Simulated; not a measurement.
# Na2Sb2O6, PBE: a self-consistent calculation at fixed positions

Program: an electronic-structure code (development build), plane waves with its own PAW datasets. The cell is strained, with displaced atoms. It was generated, and needn't be a real material.

## Input

Lengths are in Å, energies in eV and positions fractional. Keys for the starting density, mixing and convergence are left out.

```yaml
crystal:
  lattice:
    - [2.645366, 4.680019, 0.044431]
    - [-2.664365, 4.690987, -0.004165]
    - [0.055017, -3.100375, 5.279537]
  atoms:
    - { symbol: Na, position: [0.619298, 0.65948, 0.919739] }
    - { symbol: Na, position: [0.337464, 0.392908, 0.107352] }
    - { symbol: Sb, position: [0.850837, 0.827025, 0.51353] }
    - { symbol: Sb, position: [0.134632, 0.142326, 0.490635] }
    - { symbol: O, position: [0.830293, 0.062168, 0.316094] }
    - { symbol: O, position: [0.460963, 0.803853, 0.301411] }
    - { symbol: O, position: [0.040378, 0.460471, 0.316228] }
    - { symbol: O, position: [0.155573, 0.977125, 0.670287] }
    - { symbol: O, position: [0.552091, 0.195746, 0.73679] }
    - { symbol: O, position: [0.951366, 0.599058, 0.743368] }
kpoints:
  mp_grid: { grid: [4, 4, 4], shift: [0.5, 0.0, 0.5] }
magnetization:
  spin_polarized: false
scf:
  occupations: { method: fermi_dirac }
  lower_state_search: "off"
hamiltonian:
  pseudopotentials: { kind: paw }
  xc: pbe
basis:
  ecutwfc: 420
```

## Result

- Free energy: -19342.3470 eV per cell, -1934.2347 eV per atom (its zero depends on the PAW datasets)
- Energy extrapolated to zero smearing: -19342.3470 eV per cell
- Valence electrons: 84
- k-points at the start of the run: 32
- Spin: not polarised

Electrons near each atom are the smooth valence density's integral over a sphere (radii in Å: Na 1.40, Sb 1.40, O 0.95). The spheres may overlap, only waves up to 11 Å⁻¹ are summed, and the values aren't ionic charges.

| Atom | Electrons |
|---|---|
| Na 1 | 8.34 |
| Na 2 | 8.38 |
| Sb 3 | 14.28 |
| Sb 4 | 15.09 |
| O 5 | 6.00 |
| O 6 | 5.75 |
| O 7 | 5.83 |
| O 8 | 6.13 |
| O 9 | 5.62 |
| O 10 | 5.69 |

Long-wave Fourier components of the smooth valence density, as the integral over the cell of the density times exp(-iG·r), in electrons:

| h k l | d, Å | Re | Im |
|---|---|---|---|
| 0 0 1 | 5.292 | -20.4 | -0.20 |
| 1 1 -1 | 4.483 | 2.75 | 2.96 |
| 1 0 0 | 4.452 | 9.98 | 0.33 |
| 0 1 0 | 4.429 | 6.31 | 3.34 |
| 1 1 0 | 4.051 | -11.8 | 0.30 |
| 0 1 -1 | 4.018 | -18.0 | -1.84 |
| 1 0 -1 | 3.952 | -18.2 | -0.49 |
| 1 0 1 | 3.039 | -25.1 | 0.25 |
| 1 1 -2 | 3.015 | -15.3 | -2.27 |
| 0 1 1 | 2.995 | -23.1 | 2.62 |
| 1 2 -1 | 2.697 | 16.6 | 5.38 |
| 2 1 -1 | 2.687 | 13.9 | 5.70 |
| 1 -1 0 | 2.655 | 19.1 | 2.25 |
| 0 0 2 | 2.646 | 1.15 | 2.82 |

This state isn't known to be the ground state.
